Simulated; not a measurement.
# Ba2Fe2O6, r2SCAN +U: a self-consistent calculation at fixed positions

Program: an electronic-structure code (development build), plane waves with its own PAW datasets. The cell is a known structure type with other elements put in, at an estimated volume. It was generated, and needn't be a real material.

## Input

Lengths are in Å, energies in eV and positions fractional. Keys for the starting density, mixing and convergence are left out.

```yaml
crystal:
  lattice:
    - [3.99079678, 3.97966367, 0.0]
    - [3.96857088, -3.97966367, 0.0]
    - [0.01111295, 0.01108373, 3.97965359]
  atoms:
    - { symbol: Ba, position: [0.0, 0.0, 0.0] }
    - { symbol: Ba, position: [0.5, 0.5, 0.0] }
    - { symbol: Fe, position: [0.488, 0.0, 0.488] }
    - { symbol: Fe, position: [0.988, 0.5, 0.488] }
    - { symbol: O, position: [0.0116, 0.5, 0.0195] }
    - { symbol: O, position: [0.5116, 0.0, 0.0195] }
    - { symbol: O, position: [0.26555, 0.75395, 0.5116] }
    - { symbol: O, position: [0.76555, 0.25395, 0.5116] }
    - { symbol: O, position: [0.26555, 0.24605, 0.5116] }
    - { symbol: O, position: [0.76555, 0.74605, 0.5116] }
kpoints:
  mp_grid: { grid: [3, 3, 5], shift: [0.5, 0.5, 0.0] }
magnetization:
  spin_polarized: true
scf:
  occupations: { method: fermi_dirac }
hamiltonian:
  pseudopotentials: { kind: paw }
  xc: r2scan
  hubbard: { projectors: atomic, sites: [{ species: Fe, l: d, u_eff: 2.85 }] }
basis:
  ecutwfc: 500
```

## Result

- Free energy: -24314.9787 eV per cell, -2431.4979 eV per atom (its zero depends on the PAW datasets)
- Energy extrapolated to zero smearing: -24314.9464 eV per cell
- Valence electrons: 88
- k-points at the start of the run: 23 (the crystal's symmetry wasn't imposed)
- Spin: collinear
- Total spin moment of the cell: about 8.0 μB

Electrons near each atom are the smooth valence density's integral over a sphere (radii in Å: Ba 1.40, Fe 1.40, O 0.95). The spheres may overlap, only waves up to 11 Å⁻¹ are summed, and the values aren't ionic charges. The spin moments are the program's own, from other spheres that don't overlap.

| Atom | Electrons | Spin moment, μB |
|---|---|---|
| Ba 1 | 7.44 | 0.01 |
| Ba 2 | 7.44 | 0.01 |
| Fe 3 | 16.14 | 3.45 |
| Fe 4 | 16.14 | 3.45 |
| O 5 | 5.69 | 0.05 |
| O 6 | 5.69 | 0.05 |
| O 7 | 5.69 | 0.05 |
| O 8 | 5.69 | 0.05 |
| O 9 | 5.69 | 0.05 |
| O 10 | 5.69 | 0.05 |

Long-wave Fourier components of the smooth valence density, as the integral over the cell of the density times exp(-iG·r), in electrons:

| h k l | d, Å | Re | Im |
|---|---|---|---|
| 0 0 1 | 3.980 | -25.0 | -1.71 |
| 1 1 0 | 3.980 | -25.0 | -1.71 |
| 1 -1 0 | 3.980 | -25.0 | -1.71 |
| 1 1 1 | 2.818 | 18.8 | 5.42 |
| 1 -1 1 | 2.818 | 18.8 | 5.42 |
| 2 0 0 | 2.818 | 18.8 | 5.42 |
| 1 1 -1 | 2.810 | 18.7 | 0.00 |
| 0 2 0 | 2.810 | 18.7 | 0.00 |
| 1 -1 -1 | 2.810 | 18.7 | 0.00 |
| 2 0 1 | 2.304 | 6.11 | -10.1 |
| 0 2 -1 | 2.296 | 6.32 | 3.38 |
| 2 0 -1 | 2.296 | 6.32 | -3.38 |
| 0 2 1 | 2.296 | 6.32 | -3.38 |
| 0 0 2 | 1.990 | 35.8 | -0.73 |

This state isn't known to be the ground state.
